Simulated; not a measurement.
# Mo2Cd2O7, a composed functional: a self-consistent calculation at fixed positions

Program: an electronic-structure code (development build), plane waves with its own PAW datasets. The cell is a crystal's, with a point defect. It was generated, and needn't be a real material.

## Input

Lengths are in Å, energies in eV and positions fractional. Keys for the starting density, mixing and convergence are left out.

```yaml
crystal:
  lattice:
    - [-0.056324, 5.28355, 0.014463]
    - [5.271304, -0.056324, -0.005938]
    - [2.613937, 2.597911, -5.717844]
  atoms:
    - { symbol: Mo, position: [0.361028, 0.116253, 0.758865] }
    - { symbol: Mo, position: [0.62297, 0.86546, 0.24889] }
    - { symbol: Cd, position: [0.879691, 0.630792, 0.748281] }
    - { symbol: Cd, position: [0.12506, 0.371142, 0.246719] }
    - { symbol: O, position: [0.132775, 0.267665, 0.916286] }
    - { symbol: O, position: [0.455227, 0.803776, 0.916937] }
    - { symbol: O, position: [0.293925, 0.621384, 0.419578] }
    - { symbol: O, position: [0.86893, 0.722426, 0.078969] }
    - { symbol: O, position: [0.21772, 0.050664, 0.573027] }
    - { symbol: O, position: [0.552618, 0.186833, 0.082047] }
    - { symbol: O, position: [0.704933, 0.367983, 0.582722] }
kpoints:
  mp_grid: { grid: [4, 4, 3], shift: [0.5, 0.5, 0.5] }
magnetization:
  spin_polarized: false
scf:
  occupations: { method: gaussian, width: 0.0566 }
  lower_state_search: "off"
hamiltonian:
  pseudopotentials: { kind: paw }
  xc:
    exchange: { pbe: { weight: 1.0, kappa: 1.238, mu: 0.1043 } }
    correlation: pbe
basis:
  ecutwfc: 420
```

## Result

- Free energy: -29978.2659 eV per cell, -2725.2969 eV per atom (its zero depends on the PAW datasets)
- Energy extrapolated to zero smearing: -29978.2655 eV per cell
- Valence electrons: 110
- k-points at the start of the run: 24
- Spin: not polarised

Electrons near each atom are the smooth valence density's integral over a sphere (radii in Å: Mo 1.40, Cd 1.40, O 0.95). The spheres may overlap, only waves up to 11 Å⁻¹ are summed, and the values aren't ionic charges.

| Atom | Electrons |
|---|---|
| Mo 1 | 14.11 |
| Mo 2 | 13.64 |
| Cd 3 | 18.44 |
| Cd 4 | 18.44 |
| O 5 | 5.74 |
| O 6 | 5.67 |
| O 7 | 5.65 |
| O 8 | 5.68 |
| O 9 | 5.65 |
| O 10 | 5.66 |
| O 11 | 5.60 |

Long-wave Fourier components of the smooth valence density, as its integral over the cell times exp(-iG·r), in electrons:

| h k l | d, Å | Re | Im |
|---|---|---|---|
| 0 0 1 | 5.722 | 5.50 | 2.63 |
| 1 0 0 | 4.806 | 4.73 | -6.05 |
| 0 1 1 | 4.791 | -0.28 | 4.43 |
| 1 0 1 | 4.786 | -6.41 | 5.81 |
| 0 1 0 | 4.783 | -8.05 | -0.84 |
| 1 -1 0 | 3.772 | -1.13 | -3.98 |
| 1 1 1 | 3.692 | -4.09 | 3.84 |
| 1 -1 -1 | 3.157 | -40.1 | 2.60 |
| 1 -1 1 | 3.141 | 43.9 | 4.38 |
| 1 1 0 | 3.105 | -43.3 | -5.50 |
| 1 0 -1 | 3.101 | 4.27 | 2.32 |
| 1 1 2 | 3.099 | 47.2 | -0.91 |
| 0 1 2 | 3.093 | 2.40 | -3.80 |
| 0 1 -1 | 3.087 | 8.55 | -1.65 |

This state isn't known to be the ground state.
